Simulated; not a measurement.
# H2Th, r2SCAN: a self-consistent calculation at fixed positions

Program: an electronic-structure code (development build), plane waves with its own PAW datasets. The cell is a known structure type with other elements put in, at an estimated volume. It was generated, and needn't be a real material.

## Input

Lengths are in Å, energies in eV and positions fractional. Keys for the starting density, mixing and convergence are left out.

```yaml
crystal:
  lattice:
    - [0.0, 2.776405, 2.776405]
    - [2.776405, 0.0, 2.776405]
    - [2.776405, 2.776405, 0.0]
  atoms:
    - { symbol: H, position: [0.25, 0.25, 0.25] }
    - { symbol: H, position: [0.75, 0.75, 0.75] }
    - { symbol: Th, position: [0.0, 0.0, 0.0] }
kpoints:
  mp_grid: { grid: [6, 6, 6], shift: [0.0, 0.0, 0.0] }
magnetization:
  spin_polarized: false
scf:
  occupations: { method: tetrahedron }
  lower_state_search: "off"
hamiltonian:
  pseudopotentials: { kind: paw }
  xc: r2scan
basis:
  ecutwfc: 500
```

## Result

- Free energy: -13278.0748 eV per cell, -4426.0249 eV per atom (its zero depends on the PAW datasets)
- Valence electrons: 14
- k-points at the start of the run: 16
- Spin: not polarised

Electrons near each atom are the smooth valence density's integral over a sphere (radii in Å: H 0.66, Th 1.40). The spheres may overlap, only waves up to 11 Å⁻¹ are summed, and the values aren't ionic charges.

| Atom | Electrons |
|---|---|
| H 1 | 0.70 |
| H 2 | 0.70 |
| Th 3 | 8.47 |

Long-wave Fourier components of the smooth valence density, as its integral over the cell times exp(-iG·r), in electrons:

| h k l | d, Å | Re | Im |
|---|---|---|---|
| 0 0 1 | 3.206 | 4.19 | 0.00 |
| 0 1 0 | 3.206 | 4.19 | 0.00 |
| 1 0 0 | 3.206 | 4.19 | 0.00 |
| 1 1 1 | 3.206 | 4.19 | 0.00 |
| 0 1 1 | 2.776 | 1.87 | 0.00 |
| 1 0 1 | 2.776 | 1.87 | 0.00 |
| 1 1 0 | 2.776 | 1.87 | 0.00 |
| 0 1 -1 | 1.963 | 1.93 | 0.00 |
| 1 0 -1 | 1.963 | 1.93 | 0.00 |
| 1 1 2 | 1.963 | 1.93 | 0.00 |
| 1 2 1 | 1.963 | 1.93 | 0.00 |
| 1 -1 0 | 1.963 | 1.93 | 0.00 |
| 2 1 1 | 1.963 | 1.93 | 0.00 |
| 0 1 2 | 1.674 | 0.19 | 0.00 |

This state isn't known to be the ground state.
